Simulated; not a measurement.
# F6KLaCs2, PBE: a self-consistent calculation at fixed positions

Program: an electronic-structure code (development build), plane waves with its own PAW datasets. The cell is a known structure type with other elements put in, at an estimated volume. It was generated, and needn't be a real material.

## Input

Lengths are in Å, energies in eV and positions fractional. Keys for the starting density, mixing and convergence are left out.

```yaml
crystal:
  lattice:
    - [0.0, 4.773399, 4.773399]
    - [4.773399, 0.0, 4.773399]
    - [4.773399, 4.773399, 0.0]
  atoms:
    - { symbol: F, position: [0.775, 0.225, 0.225] }
    - { symbol: F, position: [0.225, 0.775, 0.225] }
    - { symbol: F, position: [0.225, 0.775, 0.775] }
    - { symbol: F, position: [0.775, 0.225, 0.775] }
    - { symbol: F, position: [0.225, 0.225, 0.775] }
    - { symbol: F, position: [0.775, 0.775, 0.225] }
    - { symbol: K, position: [0.5, 0.5, 0.5] }
    - { symbol: La, position: [0.0, 0.0, 0.0] }
    - { symbol: Cs, position: [0.25, 0.25, 0.25] }
    - { symbol: Cs, position: [0.75, 0.75, 0.75] }
kpoints:
  mp_grid: { grid: [3, 3, 3], shift: [0.0, 0.0, 0.0] }
magnetization:
  spin_polarized: false
scf:
  occupations: { method: fermi_dirac }
  lower_state_search: "off"
hamiltonian:
  pseudopotentials: { kind: paw }
  xc: pbe
basis:
  ecutwfc: 420
```

## Result

- Free energy: -23994.4410 eV per cell, -2399.4441 eV per atom (its zero depends on the PAW datasets)
- Energy extrapolated to zero smearing: -23994.4410 eV per cell
- Valence electrons: 80
- k-points at the start of the run: 4
- Spin: not polarised

Electrons near each atom are the smooth valence density's integral over a sphere (radii in Å: F 0.96, K 1.40, La 1.40, Cs 1.40). The spheres may overlap, only waves up to 11 Å⁻¹ are summed, and the values aren't ionic charges.

| Atom | Electrons |
|---|---|
| F 1 | 6.74 |
| F 2 | 6.74 |
| F 3 | 6.74 |
| F 4 | 6.74 |
| F 5 | 6.74 |
| F 6 | 6.74 |
| K 7 | 7.88 |
| La 8 | 8.79 |
| Cs 9 | 6.68 |
| Cs 10 | 6.68 |

Long-wave Fourier components of the smooth valence density, as its integral over the cell times exp(-iG·r), in electrons:

| h k l | d, Å | Re | Im |
|---|---|---|---|
| 0 0 1 | 5.512 | 6.77 | 0.00 |
| 0 1 0 | 5.512 | 6.77 | 0.00 |
| 1 0 0 | 5.512 | 6.77 | 0.00 |
| 1 1 1 | 5.512 | 6.77 | 0.00 |
| 0 1 1 | 4.773 | 16.5 | 0.00 |
| 1 0 1 | 4.773 | 16.5 | 0.00 |
| 1 1 0 | 4.773 | 16.5 | 0.00 |
| 0 1 -1 | 3.375 | 7.36 | 0.00 |
| 1 0 -1 | 3.375 | 7.36 | 0.00 |
| 1 1 2 | 3.375 | 7.36 | 0.00 |
| 1 2 1 | 3.375 | 7.36 | 0.00 |
| 1 -1 0 | 3.375 | 7.36 | 0.00 |
| 2 1 1 | 3.375 | 7.36 | 0.00 |
| 0 1 2 | 2.878 | -2.53 | 0.00 |

This state isn't known to be the ground state.
